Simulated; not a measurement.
# Rb2GaCl6, PBE: a self-consistent calculation at fixed positions

Program: an electronic-structure code (development build), plane waves with its own PAW datasets. The cell is a known structure type with other elements put in, then strained and with its atoms displaced. It was generated, and needn't be a real material.

## Input

Lengths are in Å, energies in eV and positions fractional. Keys for the starting density, mixing and convergence are left out.

```yaml
crystal:
  lattice:
    - [0.078032, 5.103423, 5.179764]
    - [5.275625, 0.172774, 5.085022]
    - [5.24653, 4.979586, 0.20187]
  atoms:
    - { symbol: Rb, position: [0.239514, 0.351199, 0.223674] }
    - { symbol: Rb, position: [0.81536, 0.750909, 0.711001] }
    - { symbol: Ga, position: [0.031126, 0.957955, 0.997638] }
    - { symbol: Cl, position: [0.782988, 0.256663, 0.259267] }
    - { symbol: Cl, position: [0.2511, 0.810585, 0.186227] }
    - { symbol: Cl, position: [0.234282, 0.757157, 0.790967] }
    - { symbol: Cl, position: [0.735932, 0.268142, 0.726062] }
    - { symbol: Cl, position: [0.241882, 0.282776, 0.70552] }
    - { symbol: Cl, position: [0.817989, 0.75436, 0.235591] }
kpoints:
  mp_grid: { grid: [3, 3, 3], shift: [0.0, 0.0, 0.0] }
magnetization:
  spin_polarized: false
scf:
  occupations: { method: fermi_dirac }
  lower_state_search: "off"
hamiltonian:
  pseudopotentials: { kind: paw }
  xc: pbe
basis:
  ecutwfc: 420
```

## Result

- Free energy: -16805.0017 eV per cell, -1867.2224 eV per atom (its zero depends on the PAW datasets)
- Energy extrapolated to zero smearing: -16804.8848 eV per cell
- Valence electrons: 73
- k-points at the start of the run: 14
- Spin: not polarised

Electrons near each atom are the smooth valence density's integral over a sphere (radii in Å: Rb 1.40, Ga 1.40, Cl 1.28). The spheres may overlap, only waves up to 11 Å⁻¹ are summed, and the values aren't ionic charges.

| Atom | Electrons |
|---|---|
| Rb 1 | 7.48 |
| Rb 2 | 7.44 |
| Ga 3 | 12.54 |
| Cl 4 | 6.07 |
| Cl 5 | 6.31 |
| Cl 6 | 6.33 |
| Cl 7 | 6.06 |
| Cl 8 | 6.09 |
| Cl 9 | 6.32 |

Long-wave Fourier components of the smooth valence density, as its integral over the cell times exp(-iG·r), in electrons:

| h k l | d, Å | Re | Im |
|---|---|---|---|
| 1 1 1 | 6.026 | 14.6 | 0.24 |
| 1 0 0 | 5.908 | 18.5 | -3.45 |
| 0 1 0 | 5.749 | 7.32 | 4.00 |
| 0 0 1 | 5.707 | 12.2 | 0.08 |
| 0 1 1 | 5.221 | 9.79 | 7.85 |
| 1 1 0 | 5.024 | 10.6 | 6.92 |
| 1 0 1 | 4.949 | 8.80 | -8.14 |
| 1 2 1 | 3.658 | 8.44 | 1.18 |
| 2 1 1 | 3.635 | 11.0 | -6.88 |
| 1 1 2 | 3.607 | 11.7 | 1.24 |
| 1 0 -1 | 3.584 | 10.5 | -5.35 |
| 1 -1 0 | 3.576 | 8.52 | -6.05 |
| 0 1 -1 | 3.425 | 10.7 | 5.11 |
| 1 2 2 | 3.166 | 5.89 | 4.93 |

This state isn't known to be the ground state.
